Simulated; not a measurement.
# O7Be4Te, a composed functional: a self-consistent calculation at fixed positions

Program: an electronic-structure code (development build), plane waves with its own PAW datasets. The cell is strained, with displaced atoms. It was generated, and needn't be a real material.

## Input

Lengths are in Å, energies in eV and positions fractional. Keys for the starting density, mixing and convergence are left out.

```yaml
crystal:
  lattice:
    - [-0.019171, 3.689576, 3.623427]
    - [3.629005, -0.038778, 3.643034]
    - [3.619539, 3.699717, -0.029312]
  atoms:
    - { symbol: O, position: [0.759785, 0.747571, 0.748258] }
    - { symbol: O, position: [0.71435, 0.24794, 0.284664] }
    - { symbol: O, position: [0.806683, 0.206972, 0.696011] }
    - { symbol: O, position: [0.264882, 0.73422, 0.766064] }
    - { symbol: O, position: [0.244244, 0.737078, 0.251911] }
    - { symbol: O, position: [0.755065, 0.763743, 0.236468] }
    - { symbol: O, position: [0.274578, 0.250073, 0.757071] }
    - { symbol: Be, position: [0.617537, 0.618028, 0.599902] }
    - { symbol: Be, position: [0.097084, 0.653204, 0.623894] }
    - { symbol: Be, position: [0.626732, 0.580053, 0.146587] }
    - { symbol: Be, position: [0.62114, 0.149054, 0.630551] }
    - { symbol: Te, position: [0.990955, 0.999249, 0.00039] }
kpoints:
  mp_grid: { grid: [4, 4, 4], shift: [0.5, 0.0, 0.0] }
magnetization:
  spin_polarized: false
scf:
  occupations: { method: fermi_dirac, width: 0.0921 }
  lower_state_search: "off"
hamiltonian:
  pseudopotentials: { kind: paw }
  xc: { exchange: { pbe: 0.26, rpbe: 0.74 }, correlation: pbe }
basis:
  ecutwfc: 420
```

## Result

- Free energy: -11344.4428 eV per cell, -945.3702 eV per atom (its zero depends on the PAW datasets)
- Energy extrapolated to zero smearing: -11344.4428 eV per cell
- Valence electrons: 66
- k-points at the start of the run: 32
- Spin: not polarised

Electrons near each atom are the smooth valence density's integral over a sphere (radii in Å: O 0.95, Be 1.31, Te 1.40). The spheres may overlap, only waves up to 11 Å⁻¹ are summed, and the values aren't ionic charges.

| Atom | Electrons |
|---|---|
| O 1 | 6.00 |
| O 2 | 6.05 |
| O 3 | 6.05 |
| O 4 | 6.04 |
| O 5 | 5.97 |
| O 6 | 6.09 |
| O 7 | 5.93 |
| Be 8 | 4.65 |
| Be 9 | 5.36 |
| Be 10 | 5.16 |
| Be 11 | 7.10 |
| Te 12 | 16.14 |

Long-wave Fourier components of the smooth valence density, as the integral over the cell of the density times exp(-iG·r), in electrons:

| h k l | d, Å | Re | Im |
|---|---|---|---|
| 0 1 0 | 4.257 | 10.9 | 6.63 |
| 0 0 1 | 4.243 | 8.12 | 6.29 |
| 1 0 0 | 4.228 | 10.2 | 6.89 |
| 1 1 1 | 4.198 | 8.62 | -5.93 |
| 1 0 1 | 3.714 | 15.4 | -0.90 |
| 1 1 0 | 3.648 | 15.6 | 3.70 |
| 0 1 1 | 3.634 | 14.6 | 3.95 |
| 0 1 -1 | 2.620 | 3.84 | 2.04 |
| 1 -1 0 | 2.607 | 4.72 | 1.90 |
| 1 1 2 | 2.587 | 4.61 | -1.71 |
| 2 1 1 | 2.585 | 4.01 | 2.06 |
| 1 0 -1 | 2.578 | 3.34 | -3.21 |
| 1 2 1 | 2.571 | 3.27 | 4.55 |
| 1 -1 1 | 2.244 | 6.95 | 3.89 |

This state isn't known to be the ground state.
